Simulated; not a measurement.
# Nd4Sn2Au10, PBE: a self-consistent calculation at fixed positions

Program: an electronic-structure code (development build), plane waves with its own PAW datasets. The cell is a known structure type with other elements put in, then strained and with its atoms displaced. It was generated, and needn't be a real material.

## Input

Lengths are in Å, energies in eV and positions fractional. Keys for the starting density, mixing and convergence are left out.

```yaml
crystal:
  lattice:
    - [4.662065, -0.011233, -0.011523]
    - [2.351873, -8.755737, -0.051436]
    - [0.023479, -0.050162, -9.626376]
  atoms:
    - { symbol: Nd, position: [0.796693, 0.410937, 0.749487] }
    - { symbol: Nd, position: [0.199474, 0.59316, 0.245297] }
    - { symbol: Nd, position: [0.009123, 0.993882, 0.998219] }
    - { symbol: Nd, position: [0.008716, 0.997577, 0.496007] }
    - { symbol: Sn, position: [0.448217, 0.107484, 0.755775] }
    - { symbol: Sn, position: [0.574637, 0.886483, 0.24972] }
    - { symbol: Au, position: [0.177751, 0.629401, 0.890046] }
    - { symbol: Au, position: [0.817146, 0.371112, 0.395599] }
    - { symbol: Au, position: [0.820483, 0.371067, 0.109741] }
    - { symbol: Au, position: [0.180009, 0.63075, 0.602668] }
    - { symbol: Au, position: [0.348263, 0.314493, 0.97995] }
    - { symbol: Au, position: [0.646614, 0.692067, 0.48093] }
    - { symbol: Au, position: [0.654123, 0.688319, 0.021664] }
    - { symbol: Au, position: [0.340268, 0.307003, 0.517268] }
    - { symbol: Au, position: [0.603332, 0.78955, 0.751846] }
    - { symbol: Au, position: [0.394127, 0.208701, 0.254962] }
kpoints:
  mp_grid: { grid: [4, 2, 2], shift: [0.0, 0.0, 0.5] }
magnetization:
  spin_polarized: false
scf:
  occupations: { method: fermi_dirac }
  lower_state_search: "off"
hamiltonian:
  pseudopotentials: { kind: paw }
  xc: pbe
basis:
  ecutwfc: 420
```

## Result

- Free energy: -172867.6337 eV per cell, -10804.2271 eV per atom (its zero depends on the PAW datasets)
- Energy extrapolated to zero smearing: -172866.2431 eV per cell
- Valence electrons: 274
- k-points at the start of the run: 8
- Spin: not polarised

Electrons near each atom are the smooth valence density's integral over a sphere (radii in Å: Nd 1.40, Sn 1.40, Au 1.40). The spheres may overlap, only waves up to 11 Å⁻¹ are summed, and the values aren't ionic charges.

| Atom | Electrons |
|---|---|
| Nd 1 | 11.40 |
| Nd 2 | 11.41 |
| Nd 3 | 11.38 |
| Nd 4 | 11.37 |
| Sn 5 | 12.27 |
| Sn 6 | 12.30 |
| Au 7 | 17.88 |
| Au 8 | 17.89 |
| Au 9 | 17.87 |
| Au 10 | 17.89 |
| Au 11 | 17.88 |
| Au 12 | 17.92 |
| Au 13 | 17.91 |
| Au 14 | 17.91 |
| Au 15 | 17.81 |
| Au 16 | 17.81 |

Long-wave Fourier components of the smooth valence density, as its integral over the cell times exp(-iG·r), in electrons:

| h k l | d, Å | Re | Im |
|---|---|---|---|
| 0 0 1 | 9.626 | -0.47 | -0.70 |
| 0 1 0 | 8.750 | -42.7 | 1.64 |
| 0 1 1 | 6.508 | -28.4 | 0.98 |
| 0 1 -1 | 6.441 | 27.2 | 0.79 |
| 0 0 2 | 4.813 | 21.3 | 2.31 |
| 1 1 0 | 4.510 | -31.6 | -0.21 |
| 1 0 0 | 4.500 | -27.9 | -0.18 |
| 0 2 0 | 4.375 | -42.9 | 0.94 |
| 0 1 2 | 4.236 | -18.5 | 1.90 |
| 0 1 -2 | 4.199 | -22.1 | -1.74 |
| 1 1 1 | 4.096 | -10.4 | 1.45 |
| 1 0 1 | 4.079 | 11.6 | 0.26 |
| 1 0 -1 | 4.073 | -11.6 | 1.42 |
| 1 1 -1 | 4.073 | 10.6 | 0.73 |

This state isn't known to be the ground state.
